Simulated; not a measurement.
# GaBi2Cl6, BLYP: a self-consistent calculation at fixed positions

Program: an electronic-structure code (development build), plane waves with its own PAW datasets. The cell is a known structure type with other elements put in, at an estimated volume. It was generated, and needn't be a real material.

## Input

Lengths are in Å, energies in eV and positions fractional. Keys for the starting density, mixing and convergence are left out.

```yaml
crystal:
  lattice:
    - [0.0, 4.966901, 4.966901]
    - [4.966901, 0.0, 4.966901]
    - [4.966901, 4.966901, 0.0]
  atoms:
    - { symbol: Ga, position: [0.0, 0.0, 0.0] }
    - { symbol: Bi, position: [0.25, 0.25, 0.25] }
    - { symbol: Bi, position: [0.75, 0.75, 0.75] }
    - { symbol: Cl, position: [0.76, 0.24, 0.24] }
    - { symbol: Cl, position: [0.24, 0.76, 0.24] }
    - { symbol: Cl, position: [0.24, 0.76, 0.76] }
    - { symbol: Cl, position: [0.76, 0.24, 0.76] }
    - { symbol: Cl, position: [0.24, 0.24, 0.76] }
    - { symbol: Cl, position: [0.76, 0.76, 0.24] }
kpoints:
  mp_grid: { grid: [3, 3, 3], shift: [0.0, 0.0, 0.0] }
magnetization:
  spin_polarized: false
scf:
  occupations: { method: fermi_dirac }
  lower_state_search: "off"
hamiltonian:
  pseudopotentials: { kind: paw }
  xc: blyp
basis:
  ecutwfc: 420
```

## Result

- Free energy: -35155.2854 eV per cell, -3906.1428 eV per atom (its zero depends on the PAW datasets)
- Energy extrapolated to zero smearing: -35155.1299 eV per cell
- Valence electrons: 85
- k-points at the start of the run: 4
- Spin: not polarised

Electrons near each atom are the smooth valence density's integral over a sphere (radii in Å: Ga 1.40, Bi 1.40, Cl 1.28). The spheres may overlap, only waves up to 11 Å⁻¹ are summed, and the values aren't ionic charges.

| Atom | Electrons |
|---|---|
| Ga 1 | 12.12 |
| Bi 2 | 12.47 |
| Bi 3 | 12.47 |
| Cl 4 | 6.17 |
| Cl 5 | 6.17 |
| Cl 6 | 6.17 |
| Cl 7 | 6.17 |
| Cl 8 | 6.17 |
| Cl 9 | 6.17 |

Long-wave Fourier components of the smooth valence density, as its integral over the cell times exp(-iG·r), in electrons:

| h k l | d, Å | Re | Im |
|---|---|---|---|
| 0 0 1 | 5.735 | 13.5 | 0.00 |
| 0 1 0 | 5.735 | 13.5 | 0.00 |
| 1 0 0 | 5.735 | 13.5 | 0.00 |
| 1 1 1 | 5.735 | 13.5 | 0.00 |
| 0 1 1 | 4.967 | -0.58 | 0.00 |
| 1 0 1 | 4.967 | -0.58 | 0.00 |
| 1 1 0 | 4.967 | -0.58 | 0.00 |
| 0 1 -1 | 3.512 | 19.3 | 0.00 |
| 1 0 -1 | 3.512 | 19.3 | 0.00 |
| 1 1 2 | 3.512 | 19.3 | 0.00 |
| 1 2 1 | 3.512 | 19.3 | 0.00 |
| 1 -1 0 | 3.512 | 19.3 | 0.00 |
| 2 1 1 | 3.512 | 19.3 | 0.00 |
| 0 1 2 | 2.995 | 8.52 | 0.00 |

This state isn't known to be the ground state.
